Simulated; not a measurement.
# Li2Fe2Cu4Se8, a composed functional: a self-consistent calculation at fixed positions

Program: an electronic-structure code (development build), plane waves with its own PAW datasets. The cell is a known structure type with other elements put in, at an estimated volume. It was generated, and needn't be a real material.

## Input

Lengths are in Å, energies in eV and positions fractional. Keys for the starting density, mixing and convergence are left out.

```yaml
crystal:
  lattice:
    - [-10.18901766, 0.0, 0.0]
    - [0.0, -5.14755403, 3.09344294]
    - [0.0, 5.14755403, 3.09344294]
  atoms:
    - { symbol: Li, position: [0.0, 0.63985, 0.63985] }
    - { symbol: Li, position: [0.5, 0.63985, 0.63985] }
    - { symbol: Fe, position: [0.75, 0.3745, 0.07978] }
    - { symbol: Fe, position: [0.25, 0.07978, 0.3745] }
    - { symbol: Cu, position: [0.87152, 0.01201, 0.44133] }
    - { symbol: Cu, position: [0.12848, 0.44133, 0.01201] }
    - { symbol: Cu, position: [0.62848, 0.01201, 0.44133] }
    - { symbol: Cu, position: [0.37152, 0.44133, 0.01201] }
    - { symbol: Se, position: [0.92842, 0.63458, 0.13008] }
    - { symbol: Se, position: [0.07158, 0.13008, 0.63458] }
    - { symbol: Se, position: [0.57158, 0.63458, 0.13008] }
    - { symbol: Se, position: [0.42842, 0.13008, 0.63458] }
    - { symbol: Se, position: [0.75, 0.32628, 0.44406] }
    - { symbol: Se, position: [0.25, 0.44406, 0.32628] }
    - { symbol: Se, position: [0.75, 0.96954, 0.7494] }
    - { symbol: Se, position: [0.25, 0.7494, 0.96954] }
kpoints:
  mp_grid: { grid: [2, 4, 4], shift: [0.0, 0.5, 0.5] }
magnetization:
  spin_polarized: false
scf:
  occupations: { method: fermi_dirac }
  lower_state_search: "off"
hamiltonian:
  pseudopotentials: { kind: paw }
  xc: { exchange: { b88: 0.68, rpw86: 0.32 }, correlation: pbe }
basis:
  ecutwfc: 420
```

## Result

- Free energy: -79859.9339 eV per cell, -4991.2459 eV per atom (its zero depends on the PAW datasets)
- Energy extrapolated to zero smearing: -79859.7198 eV per cell
- Valence electrons: 242
- k-points at the start of the run: 12
- Spin: not polarised

Electrons near each atom are the smooth valence density's integral over a sphere (radii in Å: Li 1.40, Fe 1.40, Cu 1.40, Se 1.40). The spheres may overlap, only waves up to 11 Å⁻¹ are summed, and the values aren't ionic charges.

| Atom | Electrons |
|---|---|
| Li 1 | 2.33 |
| Li 2 | 2.33 |
| Fe 3 | 15.82 |
| Fe 4 | 15.82 |
| Cu 5 | 19.11 |
| Cu 6 | 19.11 |
| Cu 7 | 19.11 |
| Cu 8 | 19.11 |
| Se 9 | 15.23 |
| Se 10 | 15.23 |
| Se 11 | 15.23 |
| Se 12 | 15.23 |
| Se 13 | 15.23 |
| Se 14 | 15.23 |
| Se 15 | 15.12 |
| Se 16 | 15.12 |

Long-wave Fourier components of the smooth valence density, as its integral over the cell times exp(-iG·r), in electrons:

| h k l | d, Å | Re | Im |
|---|---|---|---|
| 0 0 1 | 5.303 | -3.56 | -28.3 |
| 0 1 0 | 5.303 | -3.56 | -28.3 |
| 0 1 -1 | 5.148 | -94.7 | 0.00 |
| 2 0 0 | 5.095 | -47.3 | 0.00 |
| 1 0 1 | 4.704 | 2.90 | -29.1 |
| 1 0 -1 | 4.704 | -2.90 | -29.1 |
| 1 1 0 | 4.704 | -2.90 | 29.1 |
| 1 -1 0 | 4.704 | 2.90 | 29.1 |
| 1 1 -1 | 4.595 | 12.9 | 0.00 |
| 1 -1 1 | 4.595 | -12.9 | 0.00 |
| 2 0 1 | 3.674 | 0.66 | 19.3 |
| 2 0 -1 | 3.674 | 0.66 | -19.3 |
| 2 1 0 | 3.674 | 0.66 | 19.3 |
| 2 -1 0 | 3.674 | 0.66 | -19.3 |

This state isn't known to be the ground state.
